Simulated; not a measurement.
# Ho2Mn4H, revPBE: a self-consistent calculation at fixed positions

Program: an electronic-structure code (development build), plane waves with its own PAW datasets. The cell is a crystal's, with a point defect. It was generated, and needn't be a real material. It carries a charge of +2 e.

## Input

Lengths are in Å, energies in eV and positions fractional. Keys for the starting density, mixing and convergence are left out.

```yaml
crystal:
  lattice:
    - [0.002945, 3.807651, 3.811781]
    - [3.839206, -0.009589, 3.824314]
    - [3.831549, 3.812529, -0.001933]
  atoms:
    - { symbol: Ho, position: [0.008834, 0.998941, 0.994526], spin: 4.0 }
    - { symbol: Ho, position: [0.239565, 0.25345, 0.246218], spin: 4.0 }
    - { symbol: Mn, position: [0.618337, 0.634283, 0.624885], spin: -4.5 }
    - { symbol: Mn, position: [0.122876, 0.60881, 0.641925], spin: -4.5 }
    - { symbol: Mn, position: [0.610638, 0.61298, 0.121948], spin: -4.5 }
    - { symbol: Mn, position: [0.649701, 0.1103, 0.630662], spin: -4.5 }
    - { symbol: H, position: [0.929944, 0.966477, 0.68652], spin: 0.0 }
kpoints:
  mp_grid: { grid: [4, 4, 4], shift: [0.5, 0.0, 0.0] }
magnetization:
  spin_polarized: true
scf:
  occupations: { method: fermi_dirac }
hamiltonian:
  pseudopotentials: { kind: paw }
  xc: revpbe
total_charge: 2
basis:
  ecutwfc: 420
```

## Result

- Free energy: -38308.4322 eV per cell, -5472.6332 eV per atom (its zero depends on the PAW datasets)
- Energy extrapolated to zero smearing: -38308.2592 eV per cell
- Valence electrons: 101
- k-points at the start of the run: 32
- Spin: collinear
- Total spin moment of the cell: about 6.8 μB

Electrons near each atom are the smooth valence density's integral over a sphere (radii in Å: Ho 1.40, Mn 1.40, H 0.66). The spheres may overlap, only waves up to 11 Å⁻¹ are summed, and the values aren't ionic charges. The spin moments are the program's own, from other spheres that don't overlap.

| Atom | Electrons | Spin moment, μB |
|---|---|---|
| Ho 1 | 18.79 | 3.62 |
| Ho 2 | 18.74 | 3.69 |
| Mn 3 | 14.12 | -3.35 |
| Mn 4 | 14.25 | 2.55 |
| Mn 5 | 14.12 | -3.33 |
| Mn 6 | 14.52 | 1.88 |
| H 7 | 0.85 | -0.02 |

Long-wave Fourier components of the smooth valence density, as the integral over the cell of the density times exp(-iG·r), in electrons:

| h k l | d, Å | Re | Im |
|---|---|---|---|
| 0 1 0 | 4.425 | -0.70 | 0.97 |
| 0 0 1 | 4.414 | 0.53 | 3.75 |
| 1 1 1 | 4.411 | -1.70 | -1.66 |
| 1 0 0 | 4.406 | 1.28 | 0.66 |
| 0 1 1 | 3.834 | -3.00 | 1.23 |
| 1 1 0 | 3.819 | 1.81 | -0.88 |
| 1 0 1 | 3.815 | -2.49 | -1.11 |
| 1 2 1 | 2.709 | 24.0 | 5.03 |
| 1 -1 0 | 2.706 | 25.9 | 4.82 |
| 0 1 -1 | 2.704 | 24.6 | -1.92 |
| 1 1 2 | 2.703 | 25.0 | -3.31 |
| 1 0 -1 | 2.702 | 24.9 | -3.86 |
| 2 1 1 | 2.694 | 23.4 | 0.56 |
| 0 2 1 | 2.313 | 23.0 | 23.6 |

This state isn't known to be the ground state. An open f shell has many self-consistent states, and a run often ends in a higher one.
